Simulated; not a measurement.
# Sb2Be2Na2, a composed functional: a self-consistent calculation at fixed positions

Program: an electronic-structure code (development build), plane waves with its own PAW datasets. The cell matches entry 7221254 of the Crystallography Open Database, at 1.009 times its volume per atom.

## Input

Lengths are in Å, energies in eV and positions fractional. Keys for the starting density, mixing and convergence are left out.

```yaml
crystal:
  lattice:
    - [4.15699, 0.0, 0.0]
    - [-2.078495, 3.60006, 0.0]
    - [0.0, 0.0, 9.349215]
  atoms:
    - { symbol: Sb, position: [0.3333, 0.6667, 0.25] }
    - { symbol: Sb, position: [0.6666, 0.3333, 0.75] }
    - { symbol: Be, position: [0.3333, 0.6667, 0.75] }
    - { symbol: Be, position: [0.6666, 0.3333, 0.25] }
    - { symbol: Na, position: [0.0, 0.0, 0.0] }
    - { symbol: Na, position: [0.0, 0.0, 0.5] }
kpoints:
  mp_grid: { grid: [5, 5, 2], shift: [0.0, 0.0, 0.0] }
magnetization:
  spin_polarized: false
scf:
  occupations: { method: cold, width: 0.051 }
  lower_state_search: "off"
hamiltonian:
  pseudopotentials: { kind: paw }
  xc: { exchange: r2scan, correlation: pbesol }
basis:
  ecutwfc: 500
```

## Result

- Free energy: -16187.6607 eV per cell, -2697.9435 eV per atom (its zero depends on the PAW datasets)
- Energy extrapolated to zero smearing: -16187.6607 eV per cell
- Valence electrons: 52
- k-points at the start of the run: 18
- Spin: not polarised

Electrons near each atom are the smooth valence density's integral over a sphere (radii in Å: Sb 1.40, Be 1.31, Na 1.40). The spheres may overlap, only waves up to 11 Å⁻¹ are summed, and the values aren't ionic charges.

| Atom | Electrons |
|---|---|
| Sb 1 | 13.34 |
| Sb 2 | 13.34 |
| Be 3 | 1.82 |
| Be 4 | 1.82 |
| Na 5 | 8.19 |
| Na 6 | 8.19 |

Long-wave Fourier components of the smooth valence density, as its integral over the cell times exp(-iG·r), in electrons:

| h k l | d, Å | Re | Im |
|---|---|---|---|
| 0 0 2 | 4.675 | -10.8 | 0.00 |
| 0 1 0 | 3.600 | 3.10 | 0.00 |
| 1 0 0 | 3.600 | 3.09 | 0.00 |
| 1 -1 0 | 3.600 | 3.09 | 0.00 |
| 0 1 1 | 3.360 | 15.8 | 0.00 |
| 0 1 -1 | 3.360 | -15.8 | 0.00 |
| 1 0 1 | 3.360 | -15.8 | 0.00 |
| 1 0 -1 | 3.360 | 15.8 | 0.00 |
| 1 -1 1 | 3.360 | 15.8 | 0.00 |
| 1 -1 -1 | 3.360 | -15.8 | 0.00 |
| 0 1 2 | 2.852 | 22.0 | 0.00 |
| 0 1 -2 | 2.852 | 22.0 | 0.00 |
| 1 0 2 | 2.852 | 22.0 | 0.00 |
| 1 0 -2 | 2.852 | 22.0 | 0.00 |

This state isn't known to be the ground state.
